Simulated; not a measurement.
# In2Sb4S8Br2, r2SCAN: a self-consistent calculation at fixed positions

Program: an electronic-structure code (development build), plane waves with its own PAW datasets. The cell is a known structure type with other elements put in, at an estimated volume. It was generated, and needn't be a real material.

## Input

Lengths are in Å, energies in eV and positions fractional. Keys for the starting density, mixing and convergence are left out.

```yaml
crystal:
  lattice:
    - [0.0, 3.864444, 0.0]
    - [9.970608, -1.932222, 0.0]
    - [-4.606213, 1.932222, -10.196034]
  atoms:
    - { symbol: In, position: [0.16236, 0.88522, 0.5605] }
    - { symbol: In, position: [0.83764, 0.11478, 0.4395] }
    - { symbol: Sb, position: [0.45245, 0.68286, 0.77796] }
    - { symbol: Sb, position: [0.54755, 0.31714, 0.22204] }
    - { symbol: Sb, position: [0.79851, 0.69173, 0.09471] }
    - { symbol: Sb, position: [0.20149, 0.30827, 0.90529] }
    - { symbol: S, position: [0.18214, 0.49788, 0.1336] }
    - { symbol: S, position: [0.81786, 0.50212, 0.8664] }
    - { symbol: S, position: [0.40261, 0.82457, 0.01935] }
    - { symbol: S, position: [0.59739, 0.17543, 0.98065] }
    - { symbol: S, position: [0.03729, 0.85728, 0.7827] }
    - { symbol: S, position: [0.96271, 0.14272, 0.2173] }
    - { symbol: Br, position: [0.60543, 0.68056, 0.4697] }
    - { symbol: Br, position: [0.39457, 0.31944, 0.5303] }
    - { symbol: S, position: [0.28816, 0.92494, 0.34862] }
    - { symbol: S, position: [0.71184, 0.07506, 0.65138] }
kpoints:
  mp_grid: { grid: [5, 2, 2], shift: [0.0, 0.5, 0.5] }
magnetization:
  spin_polarized: false
scf:
  occupations: { method: fermi_dirac }
  lower_state_search: "off"
hamiltonian:
  pseudopotentials: { kind: paw }
  xc: r2scan
basis:
  ecutwfc: 500
```

## Result

- Free energy: -50060.6465 eV per cell, -3128.7904 eV per atom (its zero depends on the PAW datasets)
- Energy extrapolated to zero smearing: -50060.6464 eV per cell
- Valence electrons: 148
- k-points at the start of the run: 10
- Spin: not polarised

Electrons near each atom are the smooth valence density's integral over a sphere (radii in Å: In 1.40, Sb 1.40, S 1.32, Br 1.40). The spheres may overlap, only waves up to 11 Å⁻¹ are summed, and the values aren't ionic charges.

| Atom | Electrons |
|---|---|
| In 1 | 11.41 |
| In 2 | 11.41 |
| Sb 3 | 12.93 |
| Sb 4 | 12.93 |
| Sb 5 | 12.90 |
| Sb 6 | 12.90 |
| S 7 | 5.31 |
| S 8 | 5.31 |
| S 9 | 5.31 |
| S 10 | 5.31 |
| S 11 | 5.30 |
| S 12 | 5.30 |
| Br 13 | 6.15 |
| Br 14 | 6.15 |
| S 15 | 5.35 |
| S 16 | 5.35 |

Long-wave Fourier components of the smooth valence density, as its integral over the cell times exp(-iG·r), in electrons:

| h k l | d, Å | Re | Im |
|---|---|---|---|
| 0 0 1 | 10.196 | 7.19 | 0.00 |
| 0 1 0 | 9.086 | 2.07 | 0.00 |
| 0 1 -1 | 8.824 | -11.1 | 0.00 |
| 0 1 1 | 5.715 | -41.0 | 0.00 |
| 0 1 -2 | 5.521 | -3.90 | 0.00 |
| 0 0 2 | 5.098 | 7.53 | 0.00 |
| 0 2 -1 | 4.982 | -14.1 | 0.00 |
| 0 2 0 | 4.543 | -28.9 | 0.00 |
| 0 2 -2 | 4.412 | -1.32 | 0.00 |
| 0 1 2 | 3.825 | 22.6 | 0.00 |
| 1 0 0 | 3.775 | -8.27 | 0.00 |
| 1 -1 1 | 3.775 | -8.27 | 0.00 |
| 0 1 -3 | 3.726 | -20.2 | 0.00 |
| 1 0 1 | 3.661 | 11.9 | 0.00 |

This state isn't known to be the ground state.
